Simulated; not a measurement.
# Pb2Ga4S8, r2SCAN: a self-consistent calculation at fixed positions

Program: an electronic-structure code (development build), plane waves with its own PAW datasets. The cell is a slab in vacuum. It was generated, and needn't be a real material.

## Input

Lengths are in Å, energies in eV and positions fractional. Keys for the starting density, mixing and convergence are left out.

```yaml
crystal:
  lattice:
    - [10.455249, 0.0, 0.0]
    - [0.022727, 9.752343, 0.0]
    - [0.0, 0.0, 18.99405609]
  atoms:
    - { symbol: Pb, position: [0.289898, 0.259324, 0.48717161] }
    - { symbol: Pb, position: [0.250769, 0.773703, 0.53854348] }
    - { symbol: Ga, position: [0.62434, 0.064116, 0.50580968] }
    - { symbol: Ga, position: [0.950153, 0.940058, 0.53411702] }
    - { symbol: Ga, position: [0.939569, 0.555117, 0.5256494] }
    - { symbol: Ga, position: [0.643145, 0.436921, 0.51592182] }
    - { symbol: S, position: [0.468057, 0.045926, 0.44750842] }
    - { symbol: S, position: [0.483703, 0.442828, 0.46239393] }
    - { symbol: S, position: [0.117751, 0.005546, 0.46650226] }
    - { symbol: S, position: [0.106253, 0.518648, 0.45035384] }
    - { symbol: S, position: [0.790975, 0.833686, 0.4679497] }
    - { symbol: S, position: [0.794048, 0.583767, 0.47064085] }
    - { symbol: S, position: [0.006187, 0.744359, 0.55249158] }
    - { symbol: S, position: [0.713733, 0.246547, 0.52746072] }
kpoints:
  mp_grid: { grid: [2, 2, 1], shift: [0.0, 0.5, 0.0] }
magnetization:
  spin_polarized: false
scf:
  occupations: { method: gaussian, width: 0.0189 }
  lower_state_search: "off"
hamiltonian:
  pseudopotentials: { kind: paw }
  xc: r2scan
efield:
  axis: 3
  dipole_correction: true
  amplitude: -0.283
basis:
  ecutwfc: 500
```

## Result

- Free energy: -46244.7044 eV per cell, -3303.1932 eV per atom (its zero depends on the PAW datasets)
- Energy extrapolated to zero smearing: -46244.7044 eV per cell
- Valence electrons: 128
- k-points at the start of the run: 2
- Spin: not polarised

Electrons near each atom are the smooth valence density's integral over a sphere (radii in Å: Pb 1.40, Ga 1.40, S 1.32). The spheres may overlap, only waves up to 11 Å⁻¹ are summed, and the values aren't ionic charges.

| Atom | Electrons |
|---|---|
| Pb 1 | 11.77 |
| Pb 2 | 11.81 |
| Ga 3 | 12.50 |
| Ga 4 | 12.41 |
| Ga 5 | 13.02 |
| Ga 6 | 12.86 |
| S 7 | 5.44 |
| S 8 | 5.53 |
| S 9 | 5.19 |
| S 10 | 5.13 |
| S 11 | 5.17 |
| S 12 | 5.72 |
| S 13 | 5.82 |
| S 14 | 5.71 |

Long-wave Fourier components of the smooth valence density, as its integral over the cell times exp(-iG·r), in electrons:

| h k l | d, Å | Re | Im |
|---|---|---|---|
| 0 0 1 | 18.994 | -123 | 2.88 |
| 1 0 0 | 10.455 | 8.35 | 8.60 |
| 0 1 0 | 9.752 | -0.85 | 3.56 |
| 0 0 2 | 9.497 | 110 | -5.82 |
| 1 0 1 | 9.159 | -9.56 | -3.43 |
| 1 0 -1 | 9.159 | -5.75 | -14.2 |
| 0 1 1 | 8.676 | -4.17 | -2.09 |
| 0 1 -1 | 8.676 | 6.03 | -3.42 |
| 1 1 0 | 7.140 | 1.01 | 23.9 |
| 1 -1 0 | 7.123 | -4.20 | -34.0 |
| 1 0 2 | 7.030 | 9.39 | -0.50 |
| 1 0 -2 | 7.030 | 2.06 | 19.3 |
| 0 1 2 | 6.804 | 8.22 | -0.64 |
| 0 1 -2 | 6.804 | -10.5 | 1.75 |

This state isn't known to be the ground state.
